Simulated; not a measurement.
# YbB2, HSE06: a self-consistent calculation at fixed positions

Program: an electronic-structure code (development build), plane waves with its own PAW datasets. The cell is a known structure type with other elements put in, at an estimated volume. It was generated, and needn't be a real material.

## Input

Lengths are in Å, energies in eV and positions fractional. Keys for the starting density, mixing and convergence are left out.

```yaml
crystal:
  lattice:
    - [3.317448, 0.0, 0.0]
    - [-1.658724, 2.872999, 0.0]
    - [0.0, 0.0, 3.514031]
  atoms:
    - { symbol: Yb, position: [0.0, 0.0, 0.0], spin: 1.0 }
    - { symbol: B, position: [0.3333, 0.6667, 0.5] }
    - { symbol: B, position: [0.6666, 0.3333, 0.5] }
kpoints:
  mp_grid: { grid: [6, 6, 5], shift: [0, 0, 0] }
magnetization:
  spin_polarized: true
scf:
  occupations: { method: fermi_dirac, width: 0.1376 }
hamiltonian:
  pseudopotentials: { kind: paw }
  xc: hse06
basis:
  ecutwfc: 420
```

## Result

- Free energy: -14107.0558 eV per cell, -4702.3519 eV per atom (its zero depends on the PAW datasets)
- Energy extrapolated to zero smearing: -14107.0267 eV per cell
- Valence electrons: 30
- k-points at the start of the run: 39
- Spin: collinear
- Total spin moment of the cell: about 1.0 μB

Electrons near each atom are the smooth valence density's integral over a sphere (radii in Å: Yb 1.40, B 1.15). The spheres may overlap, only waves up to 11 Å⁻¹ are summed, and the values aren't ionic charges. The spin moments are the program's own, from other spheres that don't overlap.

| Atom | Electrons | Spin moment, μB |
|---|---|---|
| Yb 1 | 22.25 | 1.00 |
| B 2 | 3.02 | 0.00 |
| B 3 | 3.02 | 0.00 |

Long-wave Fourier components of the smooth valence density, as its integral over the cell times exp(-iG·r), in electrons:

| h k l | d, Å | Re | Im |
|---|---|---|---|
| 0 0 1 | 3.514 | 14.3 | 0.00 |
| 0 1 0 | 2.873 | 14.5 | 0.00 |
| 1 0 0 | 2.873 | 14.5 | 0.00 |
| 1 -1 0 | 2.873 | 14.5 | 0.00 |
| 0 1 1 | 2.224 | 13.7 | 0.00 |
| 0 1 -1 | 2.224 | 13.7 | 0.00 |
| 1 0 1 | 2.224 | 13.7 | 0.00 |
| 1 0 -1 | 2.224 | 13.7 | 0.00 |
| 1 -1 1 | 2.224 | 13.7 | 0.00 |
| 1 -1 -1 | 2.224 | 13.7 | 0.00 |
| 0 0 2 | 1.757 | 10.4 | 0.00 |
| 1 1 0 | 1.659 | 9.47 | 0.00 |
| 1 -2 0 | 1.659 | 9.47 | 0.00 |
| 2 -1 0 | 1.659 | 9.46 | 0.00 |

This state isn't known to be the ground state.
